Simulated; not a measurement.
# Br2DyB2, r2SCAN: a self-consistent calculation at fixed positions

Program: an electronic-structure code (development build), plane waves with its own PAW datasets. The cell is a known structure type with other elements put in, then strained and with its atoms displaced. It was generated, and needn't be a real material.

## Input

Lengths are in Å, energies in eV and positions fractional. Keys for the starting density, mixing and convergence are left out.

```yaml
crystal:
  lattice:
    - [-0.040755, 4.180035, -0.057021]
    - [4.202787, -0.040755, -0.009389]
    - [2.093532, 2.145649, -5.712297]
  atoms:
    - { symbol: Br, position: [0.745253, 0.256174, 0.495585] }
    - { symbol: Br, position: [0.19568, 0.734496, 0.464724] }
    - { symbol: Dy, position: [0.944435, 0.945816, 0.03491] }
    - { symbol: B, position: [0.360949, 0.420241, 0.218453] }
    - { symbol: B, position: [0.668634, 0.592836, 0.754996] }
kpoints:
  mp_grid: { grid: [5, 5, 3], shift: [0.0, 0.5, 0.0] }
magnetization:
  spin_polarized: false
scf:
  occupations: { method: fermi_dirac, width: 0.0193 }
  lower_state_search: standard
hamiltonian:
  pseudopotentials: { kind: paw }
  xc: r2scan
basis:
  ecutwfc: 500
```

## Result

- Free energy: -16505.7521 eV per cell, -3301.1504 eV per atom (its zero depends on the PAW datasets)
- Energy extrapolated to zero smearing: -16505.7350 eV per cell
- Valence electrons: 40
- k-points at the start of the run: 38
- Spin: not polarised

Electrons near each atom are the smooth valence density's integral over a sphere (radii in Å: Br 1.40, Dy 1.40, B 1.15). The spheres may overlap, only waves up to 11 Å⁻¹ are summed, and the values aren't ionic charges.

| Atom | Electrons |
|---|---|
| Br 1 | 6.21 |
| Br 2 | 6.29 |
| Dy 3 | 17.70 |
| B 4 | 2.25 |
| B 5 | 2.21 |

Long-wave Fourier components of the smooth valence density, as its integral over the cell times exp(-iG·r), in electrons:

| h k l | d, Å | Re | Im |
|---|---|---|---|
| 0 0 1 | 5.678 | 6.50 | -5.03 |
| 1 0 1 | 3.956 | 9.46 | 1.28 |
| 0 1 1 | 3.947 | 13.7 | 1.92 |
| 0 1 0 | 3.935 | 10.1 | 5.06 |
| 1 0 0 | 3.887 | 12.9 | 5.47 |
| 1 -1 0 | 2.992 | 9.23 | -0.87 |
| 1 1 1 | 2.934 | 8.56 | 3.79 |
| 1 0 2 | 2.844 | 14.4 | -0.27 |
| 0 0 2 | 2.839 | 13.8 | -4.36 |
| 0 1 2 | 2.819 | 12.3 | -1.37 |
| 0 1 -1 | 2.806 | 10.8 | 6.36 |
| 1 0 -1 | 2.768 | 11.4 | 6.22 |
| 1 -1 1 | 2.665 | 16.5 | -1.20 |
| 1 1 2 | 2.631 | 15.0 | 4.60 |

This state isn't known to be the ground state.
